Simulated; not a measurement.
# Sn8Hg2Li2, LDA: a self-consistent calculation at fixed positions

Program: an electronic-structure code (development build), plane waves with its own PAW datasets. The cell is a known structure type with other elements put in, at an estimated volume. It was generated, and needn't be a real material.

## Input

Lengths are in Å, energies in eV and positions fractional. Keys for the starting density, mixing and convergence are left out.

```yaml
crystal:
  lattice:
    - [0.0, 6.944274, 0.0]
    - [6.944274, 0.0, 0.0]
    - [3.472137, 3.472137, -5.853077]
  atoms:
    - { symbol: Sn, position: [0.70283, 0.52337, 0.2738] }
    - { symbol: Sn, position: [0.52337, 0.02337, 0.2738] }
    - { symbol: Sn, position: [0.02337, 0.20283, 0.2738] }
    - { symbol: Sn, position: [0.20283, 0.70283, 0.2738] }
    - { symbol: Sn, position: [0.79717, 0.29717, 0.7262] }
    - { symbol: Sn, position: [0.97663, 0.79717, 0.7262] }
    - { symbol: Sn, position: [0.47663, 0.97663, 0.7262] }
    - { symbol: Sn, position: [0.29717, 0.47663, 0.7262] }
    - { symbol: Hg, position: [0.25, 0.25, 0.5] }
    - { symbol: Hg, position: [0.75, 0.75, 0.5] }
    - { symbol: Li, position: [0.0, 0.0, 0.0] }
    - { symbol: Li, position: [0.5, 0.5, 0.0] }
kpoints:
  mp_grid: { grid: [3, 3, 3], shift: [0.0, 0.0, 0.0] }
magnetization:
  spin_polarized: false
scf:
  occupations: { method: fermi_dirac }
  lower_state_search: "off"
hamiltonian:
  pseudopotentials: { kind: paw }
  xc: lda
basis:
  ecutwfc: 420
```

## Result

- Free energy: -74484.5491 eV per cell, -6207.0458 eV per atom (its zero depends on the PAW datasets)
- Energy extrapolated to zero smearing: -74484.4431 eV per cell
- Valence electrons: 158
- k-points at the start of the run: 6
- Spin: not polarised

Electrons near each atom are the smooth valence density's integral over a sphere (radii in Å: Sn 1.40, Hg 1.40, Li 1.40). The spheres may overlap, only waves up to 11 Å⁻¹ are summed, and the values aren't ionic charges.

| Atom | Electrons |
|---|---|
| Sn 1 | 12.22 |
| Sn 2 | 12.22 |
| Sn 3 | 12.22 |
| Sn 4 | 12.22 |
| Sn 5 | 12.22 |
| Sn 6 | 12.22 |
| Sn 7 | 12.22 |
| Sn 8 | 12.22 |
| Hg 9 | 18.80 |
| Hg 10 | 18.80 |
| Li 11 | 2.66 |
| Li 12 | 2.66 |

Long-wave Fourier components of the smooth valence density, as its integral over the cell times exp(-iG·r), in electrons:

| h k l | d, Å | Re | Im |
|---|---|---|---|
| 0 0 1 | 5.853 | -44.0 | 0.00 |
| 1 1 1 | 4.910 | 12.4 | 0.00 |
| 1 -1 0 | 4.910 | 12.4 | 0.00 |
| 1 1 0 | 3.762 | -21.9 | 0.00 |
| 1 1 2 | 3.762 | -21.9 | 0.00 |
| 1 -1 1 | 3.762 | -21.9 | 0.00 |
| 1 -1 -1 | 3.762 | -21.9 | 0.00 |
| 0 2 1 | 3.472 | 0.53 | 0.00 |
| 2 0 1 | 3.472 | 0.53 | 0.00 |
| 1 2 1 | 3.002 | 32.4 | 0.00 |
| 1 2 2 | 3.002 | 32.4 | 0.00 |
| 1 -2 0 | 3.002 | -32.4 | 0.00 |
| 1 -2 -1 | 3.002 | -32.4 | 0.00 |
| 2 1 1 | 3.002 | -32.4 | 0.00 |

This state isn't known to be the ground state.
